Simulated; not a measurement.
# CaCo2As2, HSE06: a self-consistent calculation at fixed positions

Program: an electronic-structure code (development build), plane waves with its own PAW datasets. The cell is a known structure type with other elements put in, at an estimated volume. It was generated, and needn't be a real material.

## Input

Lengths are in Å, energies in eV and positions fractional. Keys for the starting density, mixing and convergence are left out.

```yaml
crystal:
  lattice:
    - [2.109662, 3.654042, 0.0]
    - [-2.109662, 3.654042, 0.0]
    - [0.0, 0.0, 6.931747]
  atoms:
    - { symbol: Ca, position: [0.0, 0.0, 0.0] }
    - { symbol: Co, position: [0.3333, 0.3334, 0.6342], spin: 3.0 }
    - { symbol: Co, position: [0.6667, 0.6666, 0.3658], spin: -3.0 }
    - { symbol: As, position: [0.3333, 0.3334, 0.2507] }
    - { symbol: As, position: [0.6667, 0.6666, 0.7493] }
kpoints:
  mp_grid: { grid: [5, 5, 3], shift: [0, 0, 0] }
magnetization:
  spin_polarized: true
scf:
  occupations: { method: fermi_dirac }
hamiltonian:
  pseudopotentials: { kind: paw }
  xc: hse06
basis:
  ecutwfc: 420
```

## Result

- Free energy: -21783.6525 eV per cell, -4356.7305 eV per atom (its zero depends on the PAW datasets)
- Energy extrapolated to zero smearing: -21783.6515 eV per cell
- Valence electrons: 74
- k-points at the start of the run: 24
- Spin: collinear
- Total spin moment of the cell: about 0.0 μB

Electrons near each atom are the smooth valence density's integral over a sphere (radii in Å: Ca 1.40, Co 1.39, As 1.40). The spheres may overlap, only waves up to 11 Å⁻¹ are summed, and the values aren't ionic charges. The spin moments are the program's own, from other spheres that don't overlap.

| Atom | Electrons | Spin moment, μB |
|---|---|---|
| Ca 1 | 8.37 | 0.00 |
| Co 2 | 16.11 | 2.54 |
| Co 3 | 16.11 | -2.54 |
| As 4 | 14.31 | -0.03 |
| As 5 | 14.31 | 0.03 |

Long-wave Fourier components of the smooth valence density, as the integral over the cell of the density times exp(-iG·r), in electrons:

| h k l | d, Å | Re | Im |
|---|---|---|---|
| 0 0 1 | 6.932 | -12.6 | 0.00 |
| 1 1 0 | 3.654 | -18.5 | 0.00 |
| 1 0 0 | 3.654 | -18.5 | 0.00 |
| 0 1 0 | 3.654 | -18.5 | 0.00 |
| 0 0 2 | 3.466 | -19.0 | 0.00 |
| 1 1 1 | 3.232 | 16.2 | 0.00 |
| 1 1 -1 | 3.232 | 12.9 | 0.00 |
| 1 0 1 | 3.232 | 12.9 | 0.00 |
| 1 0 -1 | 3.232 | 16.2 | 0.00 |
| 0 1 1 | 3.232 | 12.9 | 0.00 |
| 0 1 -1 | 3.232 | 16.2 | 0.00 |
| 1 1 2 | 2.515 | 34.2 | 0.00 |
| 1 1 -2 | 2.515 | -4.43 | 0.00 |
| 1 0 2 | 2.515 | -4.43 | 0.00 |

This state isn't known to be the ground state.
